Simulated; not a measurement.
# Ta6Al2C4, r2SCAN: a self-consistent calculation at fixed positions

Program: an electronic-structure code (development build), plane waves with its own PAW datasets. The cell matches entry 4307745 of the Crystallography Open Database, at 0.991 times its volume per atom.

## Input

Lengths are in Å, energies in eV and positions fractional. Keys for the starting density, mixing and convergence are left out.

```yaml
crystal:
  lattice:
    - [3.09106038, 0.0, 0.0]
    - [-1.54553019, 2.67694164, 0.0]
    - [0.0, 0.0, 19.1421621]
  atoms:
    - { symbol: Ta, position: [0.6667, 0.3333, 0.63423] }
    - { symbol: Ta, position: [0.3334, 0.6667, 0.13423] }
    - { symbol: Ta, position: [0.6667, 0.3333, 0.86577] }
    - { symbol: Ta, position: [0.3333, 0.6666, 0.36577] }
    - { symbol: Ta, position: [0.0, 0.0, 0.5] }
    - { symbol: Ta, position: [0.0, 0.0, 0.0] }
    - { symbol: Al, position: [0.0, 0.0, 0.75] }
    - { symbol: Al, position: [0.0, 0.0, 0.25] }
    - { symbol: C, position: [0.3333, 0.6667, 0.5675] }
    - { symbol: C, position: [0.6666, 0.3333, 0.0675] }
    - { symbol: C, position: [0.3333, 0.6667, 0.9325] }
    - { symbol: C, position: [0.6667, 0.3334, 0.4325] }
kpoints:
  mp_grid: { grid: [7, 7, 1], shift: [0.0, 0.0, 0.0] }
magnetization:
  spin_polarized: false
scf:
  occupations: { method: fermi_dirac }
  lower_state_search: "off"
hamiltonian:
  pseudopotentials: { kind: paw }
  xc: r2scan
basis:
  ecutwfc: 500
```

## Result

- Free energy: -61761.2056 eV per cell, -5146.7671 eV per atom (its zero depends on the PAW datasets)
- Energy extrapolated to zero smearing: -61761.1525 eV per cell
- Valence electrons: 100
- k-points at the start of the run: 16
- Spin: not polarised

Electrons near each atom are the smooth valence density's integral over a sphere (radii in Å: Ta 1.40, Al 1.40, C 1.06). The spheres may overlap, only waves up to 11 Å⁻¹ are summed, and the values aren't ionic charges.

| Atom | Electrons |
|---|---|
| Ta 1 | 11.44 |
| Ta 2 | 11.44 |
| Ta 3 | 11.44 |
| Ta 4 | 11.44 |
| Ta 5 | 11.68 |
| Ta 6 | 11.68 |
| Al 7 | 2.21 |
| Al 8 | 2.21 |
| C 9 | 4.16 |
| C 10 | 4.16 |
| C 11 | 4.16 |
| C 12 | 4.16 |

Long-wave Fourier components of the smooth valence density, as its integral over the cell times exp(-iG·r), in electrons:

| h k l | d, Å | Re | Im |
|---|---|---|---|
| 0 0 2 | 9.571 | 23.3 | 0.00 |
| 0 0 4 | 4.785 | -16.9 | 0.00 |
| 0 0 6 | 3.190 | 14.0 | 0.00 |
| 1 0 0 | 2.677 | -3.62 | 0.00 |
| 0 1 0 | 2.677 | -3.62 | 0.00 |
| 1 -1 0 | 2.677 | -3.63 | 0.00 |
| 1 0 1 | 2.651 | -11.4 | 0.00 |
| 1 0 -1 | 2.651 | 11.4 | 0.00 |
| 0 1 1 | 2.651 | 11.4 | 0.00 |
| 0 1 -1 | 2.651 | -11.4 | 0.00 |
| 1 -1 1 | 2.651 | 11.4 | -0.01 |
| 1 -1 -1 | 2.651 | -11.4 | 0.01 |
| 1 0 2 | 2.578 | 8.90 | 0.00 |
| 1 0 -2 | 2.578 | 8.89 | 0.00 |

This state isn't known to be the ground state.
